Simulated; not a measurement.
# La4Be4, PBE: a self-consistent calculation at fixed positions

Program: an electronic-structure code (development build), plane waves with its own PAW datasets. The cell is a known structure type with other elements put in, at an estimated volume. It was generated, and needn't be a real material.

## Input

Lengths are in Å, energies in eV and positions fractional. Keys for the starting density, mixing and convergence are left out.

```yaml
crystal:
  lattice:
    - [7.93888, 0.0, 0.0]
    - [0.0, 3.779968, 0.0]
    - [0.0, 0.0, 5.70311]
  atoms:
    - { symbol: La, position: [0.1801, 0.25, 0.1136] }
    - { symbol: La, position: [0.3199, 0.75, 0.6136] }
    - { symbol: La, position: [0.6801, 0.25, 0.3864] }
    - { symbol: La, position: [0.8199, 0.75, 0.8864] }
    - { symbol: Be, position: [0.0303, 0.25, 0.6087] }
    - { symbol: Be, position: [0.4697, 0.75, 0.1087] }
    - { symbol: Be, position: [0.5303, 0.25, 0.8913] }
    - { symbol: Be, position: [0.9697, 0.75, 0.3913] }
kpoints:
  mp_grid: { grid: [3, 5, 3], shift: [0.5, 0.0, 0.0] }
magnetization:
  spin_polarized: false
scf:
  occupations: { method: gaussian, width: 0.0197 }
  lower_state_search: "off"
hamiltonian:
  pseudopotentials: { kind: paw }
  xc: pbe
basis:
  ecutwfc: 420
```

## Result

- Free energy: -25369.4694 eV per cell, -3171.1837 eV per atom (its zero depends on the PAW datasets)
- Energy extrapolated to zero smearing: -25369.4679 eV per cell
- Valence electrons: 52
- k-points at the start of the run: 12
- Spin: not polarised

Electrons near each atom are the smooth valence density's integral over a sphere (radii in Å: La 1.40, Be 1.31). The spheres may overlap, only waves up to 11 Å⁻¹ are summed, and the values aren't ionic charges.

| Atom | Electrons |
|---|---|
| La 1 | 8.33 |
| La 2 | 8.33 |
| La 3 | 8.33 |
| La 4 | 8.33 |
| Be 5 | 1.82 |
| Be 6 | 1.82 |
| Be 7 | 1.82 |
| Be 8 | 1.82 |

Long-wave Fourier components of the smooth valence density, as its integral over the cell times exp(-iG·r), in electrons:

| h k l | d, Å | Re | Im |
|---|---|---|---|
| 1 0 1 | 4.632 | 4.93 | 0.00 |
| 1 0 -1 | 4.632 | 4.93 | 0.00 |
| 2 0 0 | 3.969 | -11.2 | 0.00 |
| 2 0 1 | 3.258 | -8.55 | 0.00 |
| 2 0 -1 | 3.258 | 8.55 | 0.00 |
| 0 1 1 | 3.151 | -9.59 | 0.00 |
| 0 1 -1 | 3.151 | 9.59 | 0.00 |
| 1 1 1 | 2.929 | -10.2 | 0.00 |
| 1 1 -1 | 2.929 | -10.2 | 0.00 |
| 1 -1 1 | 2.929 | 10.2 | 0.00 |
| 1 -1 -1 | 2.929 | 10.2 | 0.00 |
| 0 0 2 | 2.852 | 2.33 | 0.00 |
| 2 1 0 | 2.737 | -11.0 | 0.00 |
| 2 -1 0 | 2.737 | 11.0 | 0.00 |

This state isn't known to be the ground state.
